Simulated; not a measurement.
# Fe2C2O6, r2SCAN: a self-consistent calculation at fixed positions

Program: an electronic-structure code (development build), plane waves with its own PAW datasets. The cell is strained, with displaced atoms. It was generated, and needn't be a real material.

## Input

Lengths are in Å, energies in eV and positions fractional. Keys for the starting density, mixing and convergence are left out.

```yaml
crystal:
  lattice:
    - [4.42862, 0.034327, -0.012524]
    - [-2.184582, 3.813079, -0.006921]
    - [-2.216586, 1.24477, 4.324232]
  atoms:
    - { symbol: Fe, position: [0.00168, 0.992877, 0.999825] }
    - { symbol: Fe, position: [0.48869, 0.485557, 0.483528] }
    - { symbol: C, position: [0.255911, 0.759784, 0.749065] }
    - { symbol: C, position: [0.746368, 0.259022, 0.236] }
    - { symbol: O, position: [0.538182, 0.755666, 0.768094] }
    - { symbol: O, position: [0.241246, 0.039312, 0.735707] }
    - { symbol: O, position: [0.976313, 0.493059, 0.736585] }
    - { symbol: O, position: [0.442543, 0.250284, 0.239991] }
    - { symbol: O, position: [0.760955, 0.963322, 0.250341] }
    - { symbol: O, position: [0.05932, 0.560904, 0.244582] }
kpoints:
  mp_grid: { grid: [5, 5, 4], shift: [0.0, 0.0, 0.5] }
magnetization:
  spin_polarized: false
scf:
  occupations: { method: methfessel_paxton, width: 0.0234 }
  lower_state_search: "off"
hamiltonian:
  pseudopotentials: { kind: paw }
  xc: r2scan
basis:
  ecutwfc: 500
```

## Result

- Free energy: -12881.3180 eV per cell, -1288.1318 eV per atom (its zero depends on the PAW datasets)
- Energy extrapolated to zero smearing: -12881.3180 eV per cell
- Valence electrons: 76
- k-points at the start of the run: 50
- Spin: not polarised

Electrons near each atom are the smooth valence density's integral over a sphere (radii in Å: Fe 1.40, C 1.06, O 0.95). The spheres may overlap, only waves up to 11 Å⁻¹ are summed, and the values aren't ionic charges.

| Atom | Electrons |
|---|---|
| Fe 1 | 17.19 |
| Fe 2 | 17.03 |
| C 3 | 6.80 |
| C 4 | 5.45 |
| O 5 | 6.19 |
| O 6 | 6.20 |
| O 7 | 6.18 |
| O 8 | 6.07 |
| O 9 | 6.05 |
| O 10 | 6.03 |

Long-wave Fourier components of the smooth valence density, as its integral over the cell times exp(-iG·r), in electrons:

| h k l | d, Å | Re | Im |
|---|---|---|---|
| 0 0 1 | 4.322 | 0.48 | -1.34 |
| 1 0 0 | 3.691 | 0.58 | -2.68 |
| 0 1 0 | 3.680 | 0.30 | 0.97 |
| 1 -1 -1 | 3.655 | -0.13 | 2.26 |
| 1 0 -1 | 3.329 | 14.4 | -0.01 |
| 0 1 1 | 3.288 | 14.0 | 3.15 |
| 1 -1 0 | 3.282 | 15.6 | -1.46 |
| 0 1 -1 | 2.483 | 27.6 | 0.49 |
| 1 0 1 | 2.472 | 25.8 | 2.09 |
| 1 -1 -2 | 2.470 | 28.4 | -3.43 |
| 1 1 0 | 2.227 | 11.8 | 3.28 |
| 2 -1 -1 | 2.214 | 11.1 | -1.75 |
| 1 -2 -1 | 2.197 | 12.3 | -2.98 |
| 0 0 2 | 2.161 | -4.44 | 0.62 |

This state isn't known to be the ground state.
